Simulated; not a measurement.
# La4Mg2Pb2, r2SCAN with spin-orbit coupling: a self-consistent calculation at fixed positions

Program: an electronic-structure code (development build), plane waves with its own PAW datasets. The cell is a known structure type with other elements put in, at an estimated volume. It was generated, and needn't be a real material.

## Input

Lengths are in Å, energies in eV and positions fractional. Keys for the starting density, mixing and convergence are left out.

```yaml
crystal:
  lattice:
    - [5.584963, 0.0, 0.0]
    - [-2.792482, 4.83672, 0.0]
    - [0.0, 0.0, 11.116372]
  atoms:
    - { symbol: La, position: [0.3333, 0.6667, 0.5808] }
    - { symbol: La, position: [0.6666, 0.3333, 0.0808] }
    - { symbol: La, position: [0.3333, 0.6667, 0.9192] }
    - { symbol: La, position: [0.6667, 0.3334, 0.4192] }
    - { symbol: Mg, position: [0.0, 0.0, 0.25] }
    - { symbol: Mg, position: [0.0, 0.0, 0.75] }
    - { symbol: Pb, position: [0.3333, 0.6667, 0.25] }
    - { symbol: Pb, position: [0.6666, 0.3333, 0.75] }
kpoints:
  mp_grid: { grid: [4, 4, 2], shift: [0.0, 0.0, 0.5] }
magnetization:
  noncollinear: true
  spin_orbit: true
scf:
  occupations: { method: cold, width: 0.0221 }
hamiltonian:
  pseudopotentials: { kind: paw_fr }
  xc: r2scan
basis:
  ecutwfc: 500
```

## Result

- Free energy: -52631.2529 eV per cell, -6578.9066 eV per atom (its zero depends on the PAW datasets)
- Energy extrapolated to zero smearing: -52631.2512 eV per cell
- Valence electrons: 92
- k-points at the start of the run: 16
- Spin: spinor wavefunctions, with every site's spin moment under 0.01 μB

Electrons near each atom are the smooth valence density's integral over a sphere (radii in Å: La 1.40, Mg 1.40, Pb 1.40). The spheres may overlap, only waves up to 11 Å⁻¹ are summed, and the values aren't ionic charges.

| Atom | Electrons |
|---|---|
| La 1 | 8.16 |
| La 2 | 8.16 |
| La 3 | 8.16 |
| La 4 | 8.16 |
| Mg 5 | 8.72 |
| Mg 6 | 8.72 |
| Pb 7 | 12.09 |
| Pb 8 | 12.09 |

Long-wave Fourier components of the smooth valence density, as its integral over the cell times exp(-iG·r), in electrons:

| h k l | d, Å | Re | Im |
|---|---|---|---|
| 0 0 2 | 5.558 | -24.1 | 0.00 |
| 1 -1 0 | 4.837 | -7.88 | -0.01 |
| 0 1 0 | 4.837 | -7.87 | 0.00 |
| 1 0 0 | 4.837 | -7.88 | -0.01 |
| 1 -1 1 | 4.435 | 6.91 | 0.00 |
| 1 -1 -1 | 4.435 | -6.91 | 0.00 |
| 0 1 1 | 4.435 | 6.91 | 0.00 |
| 0 1 -1 | 4.435 | -6.91 | 0.00 |
| 1 0 1 | 4.435 | -6.91 | -0.01 |
| 1 0 -1 | 4.435 | 6.90 | 0.00 |
| 1 -1 2 | 3.649 | -11.6 | 0.00 |
| 1 -1 -2 | 3.649 | -11.6 | 0.00 |
| 0 1 2 | 3.649 | -11.6 | 0.00 |
| 0 1 -2 | 3.649 | -11.6 | 0.00 |

A later search on this cell and these settings reached a state 30 meV per atom lower, so the state above isn't the ground state.
